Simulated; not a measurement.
# Th2Ru4, PBE: a self-consistent calculation at fixed positions

Program: an electronic-structure code (development build), plane waves with its own PAW datasets. The cell is a known structure type with other elements put in, at an estimated volume. It was generated, and needn't be a real material.

## Input

Lengths are in Å, energies in eV and positions fractional. Keys for the starting density, mixing and convergence are left out.

```yaml
crystal:
  lattice:
    - [0.0, 3.907354, 3.907354]
    - [3.907354, 0.0, 3.907354]
    - [3.907354, 3.907354, 0.0]
  atoms:
    - { symbol: Th, position: [0.0, 0.0, 0.0] }
    - { symbol: Th, position: [0.25, 0.25, 0.25] }
    - { symbol: Ru, position: [0.625, 0.625, 0.625] }
    - { symbol: Ru, position: [0.125, 0.625, 0.625] }
    - { symbol: Ru, position: [0.625, 0.625, 0.125] }
    - { symbol: Ru, position: [0.625, 0.125, 0.625] }
kpoints:
  mp_grid: { grid: [4, 4, 4], shift: [0.0, 0.0, 0.0] }
magnetization:
  spin_polarized: false
scf:
  occupations: { method: fermi_dirac, width: 0.0297 }
  lower_state_search: "off"
hamiltonian:
  pseudopotentials: { kind: paw }
  xc: pbe
basis:
  ecutwfc: 420
```

## Result

- Free energy: -49983.6507 eV per cell, -8330.6084 eV per atom (its zero depends on the PAW datasets)
- Energy extrapolated to zero smearing: -49983.6376 eV per cell
- Valence electrons: 88
- k-points at the start of the run: 8
- Spin: not polarised

Electrons near each atom are the smooth valence density's integral over a sphere (radii in Å: Th 1.40, Ru 1.40). The spheres may overlap, only waves up to 11 Å⁻¹ are summed, and the values aren't ionic charges.

| Atom | Electrons |
|---|---|
| Th 1 | 8.63 |
| Th 2 | 8.63 |
| Ru 3 | 15.11 |
| Ru 4 | 15.11 |
| Ru 5 | 15.11 |
| Ru 6 | 15.11 |

Long-wave Fourier components of the smooth valence density, as its integral over the cell times exp(-iG·r), in electrons:

| h k l | d, Å | Re | Im |
|---|---|---|---|
| 0 1 0 | 4.512 | -10.9 | 10.9 |
| 1 0 0 | 4.512 | -10.9 | 10.9 |
| 0 0 1 | 4.512 | -10.9 | 10.9 |
| 1 1 1 | 4.512 | -10.9 | -10.9 |
| 1 -1 0 | 2.763 | 6.20 | 0.00 |
| 0 1 -1 | 2.763 | 6.20 | 0.00 |
| 1 0 -1 | 2.763 | 6.20 | 0.00 |
| 1 2 1 | 2.763 | 6.20 | 0.00 |
| 2 1 1 | 2.763 | 6.20 | 0.00 |
| 1 1 2 | 2.763 | 6.20 | 0.00 |
| 0 2 1 | 2.356 | 12.5 | 12.5 |
| 1 1 -1 | 2.356 | 12.5 | -12.5 |
| 1 2 0 | 2.356 | 12.5 | 12.5 |
| 1 -1 1 | 2.356 | 12.5 | -12.5 |

This state isn't known to be the ground state.
